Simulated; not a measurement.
# Sr2Ni2O4, PBE +U: a self-consistent calculation at fixed positions

Program: an electronic-structure code (development build), plane waves with its own PAW datasets. The cell is strained, with displaced atoms. It was generated, and needn't be a real material.

## Input

Lengths are in Å, energies in eV and positions fractional. Keys for the starting density, mixing and convergence are left out.

```yaml
crystal:
  lattice:
    - [3.618173, 0.006664, -0.071299]
    - [1.793862, -8.402784, -0.059624]
    - [0.077949, -0.011473, -3.947798]
  atoms:
    - { symbol: Sr, position: [0.338254, 0.331621, 0.75824] }
    - { symbol: Sr, position: [0.676307, 0.659359, 0.237018] }
    - { symbol: Ni, position: [0.06985, 0.879954, 0.786448] }
    - { symbol: Ni, position: [0.931059, 0.109095, 0.238393] }
    - { symbol: O, position: [0.951631, 0.111576, 0.748909] }
    - { symbol: O, position: [0.079421, 0.888843, 0.248116] }
    - { symbol: O, position: [0.172733, 0.631022, 0.743882] }
    - { symbol: O, position: [0.828089, 0.374841, 0.27137] }
kpoints:
  mp_grid: { grid: [5, 2, 5], shift: [0.5, 0.0, 0.0] }
magnetization:
  spin_polarized: true
scf:
  occupations: { method: fermi_dirac }
hamiltonian:
  pseudopotentials: { kind: paw }
  xc: pbe
  hubbard: { projectors: atomic, sites: [{ species: Ni, l: d, u_eff: 4.71 }] }
basis:
  ecutwfc: 420
```

## Result

- Free energy: -21037.8951 eV per cell, -2629.7369 eV per atom (its zero depends on the PAW datasets)
- Energy extrapolated to zero smearing: -21037.8935 eV per cell
- Valence electrons: 80
- k-points at the start of the run: 26
- Spin: collinear
- Total spin moment of the cell: about 0.0 μB

Electrons near each atom are the smooth valence density's integral over a sphere (radii in Å: Sr 1.40, Ni 1.38, O 0.95). The spheres may overlap, only waves up to 11 Å⁻¹ are summed, and the values aren't ionic charges. The spin moments are the program's own, from other spheres that don't overlap.

| Atom | Electrons | Spin moment, μB |
|---|---|---|
| Sr 1 | 8.10 | 0.00 |
| Sr 2 | 8.12 | 0.00 |
| Ni 3 | 17.89 | 0.01 |
| Ni 4 | 17.86 | 0.01 |
| O 5 | 5.66 | 0.00 |
| O 6 | 5.70 | -0.01 |
| O 7 | 5.58 | 0.00 |
| O 8 | 5.57 | 0.01 |

Long-wave Fourier components of the smooth valence density, as its integral over the cell times exp(-iG·r), in electrons:

| h k l | d, Å | Re | Im |
|---|---|---|---|
| 0 1 0 | 8.406 | 17.5 | 0.77 |
| 0 2 0 | 4.203 | -0.66 | -0.05 |
| 0 0 1 | 3.945 | 4.46 | -0.29 |
| 0 1 1 | 3.580 | -6.58 | 1.60 |
| 0 1 -1 | 3.564 | 13.5 | 2.65 |
| 1 0 0 | 3.538 | 34.4 | -0.70 |
| 1 1 0 | 3.532 | 34.5 | -0.05 |
| 1 -1 0 | 3.044 | 15.6 | -1.64 |
| 1 2 0 | 3.033 | 20.5 | 0.89 |
| 0 2 1 | 2.885 | -16.1 | -1.04 |
| 0 2 -1 | 2.868 | 16.3 | 4.23 |
| 0 3 0 | 2.802 | -3.75 | -1.13 |
| 1 1 1 | 2.685 | -16.4 | 0.53 |
| 1 0 1 | 2.684 | 24.7 | -1.43 |

This state isn't known to be the ground state.
